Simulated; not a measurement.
# Ga13HSnBaZr8, a composed functional: a self-consistent calculation at fixed positions

Program: an electronic-structure code (development build), plane waves with its own PAW datasets. The cell is a stack of two films. It was generated, and needn't be a real material.

## Input

Lengths are in Å, energies in eV and positions fractional. Keys for the starting density, mixing and convergence are left out.

```yaml
crystal:
  lattice:
    - [4.988762, 0.085326, 0.03723]
    - [-2.551844, -4.418658, -0.096022]
    - [0.162446, 0.389763, 22.299094]
  atoms:
    - { symbol: Ga, position: [0.211348, 0.753774, 0.075341] }
    - { symbol: H, position: [0.234519, 0.748184, 0.141541] }
    - { symbol: Sn, position: [0.854738, 0.054588, 0.046004] }
    - { symbol: Ba, position: [0.51762, 0.41649, 0.159708] }
    - { symbol: Zr, position: [0.869217, 0.92261, 0.43887] }
    - { symbol: Zr, position: [0.355683, 0.401461, 0.812894] }
    - { symbol: Zr, position: [0.524274, 0.293843, 0.356334] }
    - { symbol: Zr, position: [0.980197, 0.745943, 0.726757] }
    - { symbol: Zr, position: [0.51202, 0.76662, 0.259208] }
    - { symbol: Zr, position: [0.035682, 0.28513, 0.627554] }
    - { symbol: Zr, position: [0.363371, 0.91974, 0.548481] }
    - { symbol: Zr, position: [0.875052, 0.412645, 0.908293] }
    - { symbol: Ga, position: [0.188053, 0.602896, 0.396111] }
    - { symbol: Ga, position: [0.685253, 0.066759, 0.766797] }
    - { symbol: Ga, position: [0.687823, 0.605102, 0.586722] }
    - { symbol: Ga, position: [0.191122, 0.082167, 0.951519] }
    - { symbol: Ga, position: [0.364974, 0.395105, 0.487453] }
    - { symbol: Ga, position: [0.893988, 0.942971, 0.858902] }
    - { symbol: Ga, position: [0.976171, 0.732975, 0.309666] }
    - { symbol: Ga, position: [0.479843, 0.241278, 0.686353] }
    - { symbol: Ga, position: [0.008656, 0.267585, 0.302055] }
    - { symbol: Ga, position: [0.482429, 0.771564, 0.671226] }
    - { symbol: Ga, position: [0.840536, 0.376567, 0.496755] }
    - { symbol: Ga, position: [0.379821, 0.893991, 0.865451] }
kpoints:
  mp_grid: { grid: [4, 4, 1], shift: [0.5, 0.0, 0.5] }
magnetization:
  spin_polarized: false
scf:
  occupations: { method: fermi_dirac }
  lower_state_search: "off"
hamiltonian:
  pseudopotentials: { kind: paw }
  xc: { exchange: rpbe, correlation: lyp }
total_charge: -1
basis:
  ecutwfc: 420
```

## Result

- Free energy: -94750.4803 eV per cell, -3947.9367 eV per atom (its zero depends on the PAW datasets)
- Energy extrapolated to zero smearing: -94750.1870 eV per cell
- Valence electrons: 291
- k-points at the start of the run: 8
- Spin: not polarised

Electrons near each atom are the smooth valence density's integral over a sphere (radii in Å: Ga 1.40, H 0.66, Sn 1.40, Ba 1.40, Zr 1.40). The spheres may overlap, only waves up to 11 Å⁻¹ are summed, and the values aren't ionic charges.

| Atom | Electrons |
|---|---|
| Ga 1 | 12.18 |
| H 2 | 0.75 |
| Sn 3 | 12.25 |
| Ba 4 | 7.47 |
| Zr 5 | 10.12 |
| Zr 6 | 10.18 |
| Zr 7 | 10.17 |
| Zr 8 | 10.18 |
| Zr 9 | 10.27 |
| Zr 10 | 10.18 |
| Zr 11 | 10.08 |
| Zr 12 | 10.12 |
| Ga 13 | 12.29 |
| Ga 14 | 12.38 |
| Ga 15 | 12.29 |
| Ga 16 | 12.20 |
| Ga 17 | 12.51 |
| Ga 18 | 12.68 |
| Ga 19 | 12.57 |
| Ga 20 | 12.59 |
| Ga 21 | 12.51 |
| Ga 22 | 12.69 |
| Ga 23 | 12.52 |
| Ga 24 | 12.61 |

Long-wave Fourier components of the smooth valence density, as its integral over the cell times exp(-iG·r), in electrons:

| h k l | d, Å | Re | Im |
|---|---|---|---|
| 0 0 1 | 22.287 | -31.8 | 29.7 |
| 0 0 2 | 11.143 | -3.30 | 25.7 |
| 0 0 3 | 7.429 | 11.5 | 0.04 |
| 0 0 4 | 5.572 | -10.4 | -19.4 |
| 0 0 5 | 4.457 | -44.0 | -21.1 |
| 1 -1 0 | 4.389 | -3.46 | 6.45 |
| 0 1 0 | 4.372 | 6.74 | 4.00 |
| 1 -1 1 | 4.330 | 1.91 | 2.29 |
| 0 1 -1 | 4.319 | 32.3 | -17.9 |
| 1 -1 -1 | 4.282 | -5.22 | -0.63 |
| 1 0 0 | 4.277 | 3.27 | -3.58 |
| 0 1 1 | 4.263 | 46.3 | 26.5 |
| 1 0 -1 | 4.205 | 22.1 | 12.2 |
| 1 0 1 | 4.197 | 5.43 | -29.3 |

This state isn't known to be the ground state.
